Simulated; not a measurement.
# PrSe, a composed functional: a self-consistent calculation at fixed positions

Program: an electronic-structure code (development build), plane waves with its own PAW datasets. The cell is a known structure type with other elements put in, at an estimated volume. It was generated, and needn't be a real material.

## Input

Lengths are in Å, energies in eV and positions fractional. Keys for the starting density, mixing and convergence are left out.

```yaml
crystal:
  lattice:
    - [0.0, 2.946016, 2.946016]
    - [2.946016, 0.0, 2.946016]
    - [2.946016, 2.946016, 0.0]
  atoms:
    - { symbol: Pr, position: [0.0, 0.0, 0.0] }
    - { symbol: Se, position: [0.5, 0.5, 0.5] }
kpoints:
  mp_grid: { grid: [5, 5, 5], shift: [0.0, 0.0, 0.0] }
magnetization:
  spin_polarized: false
scf:
  occupations: { method: fermi_dirac }
  lower_state_search: "off"
hamiltonian:
  pseudopotentials: { kind: paw }
  xc: { exchange: pbe, correlation: lyp }
basis:
  ecutwfc: 420
```

## Result

- Free energy: -12400.5287 eV per cell, -6200.2643 eV per atom (its zero depends on the PAW datasets)
- Energy extrapolated to zero smearing: -12400.3093 eV per cell
- Valence electrons: 29
- k-points at the start of the run: 10
- Spin: not polarised

Electrons near each atom are the smooth valence density's integral over a sphere (radii in Å: Pr 1.40, Se 1.40). The spheres may overlap, only waves up to 11 Å⁻¹ are summed, and the values aren't ionic charges.

| Atom | Electrons |
|---|---|
| Pr 1 | 10.53 |
| Se 2 | 15.25 |

Long-wave Fourier components of the smooth valence density, as its integral over the cell times exp(-iG·r), in electrons:

| h k l | d, Å | Re | Im |
|---|---|---|---|
| 0 0 1 | 3.402 | -5.19 | 0.00 |
| 0 1 0 | 3.402 | -5.19 | 0.00 |
| 1 0 0 | 3.402 | -5.19 | 0.00 |
| 1 1 1 | 3.402 | -5.19 | 0.00 |
| 0 1 1 | 2.946 | 16.3 | 0.00 |
| 1 0 1 | 2.946 | 16.3 | 0.00 |
| 1 1 0 | 2.946 | 16.3 | 0.00 |
| 0 1 -1 | 2.083 | 10.9 | 0.00 |
| 1 0 -1 | 2.083 | 10.9 | 0.00 |
| 1 1 2 | 2.083 | 10.9 | 0.00 |
| 1 2 1 | 2.083 | 10.9 | 0.00 |
| 1 -1 0 | 2.083 | 10.9 | 0.00 |
| 2 1 1 | 2.083 | 10.9 | 0.00 |
| 0 1 2 | 1.776 | -5.21 | 0.00 |

This state isn't known to be the ground state.
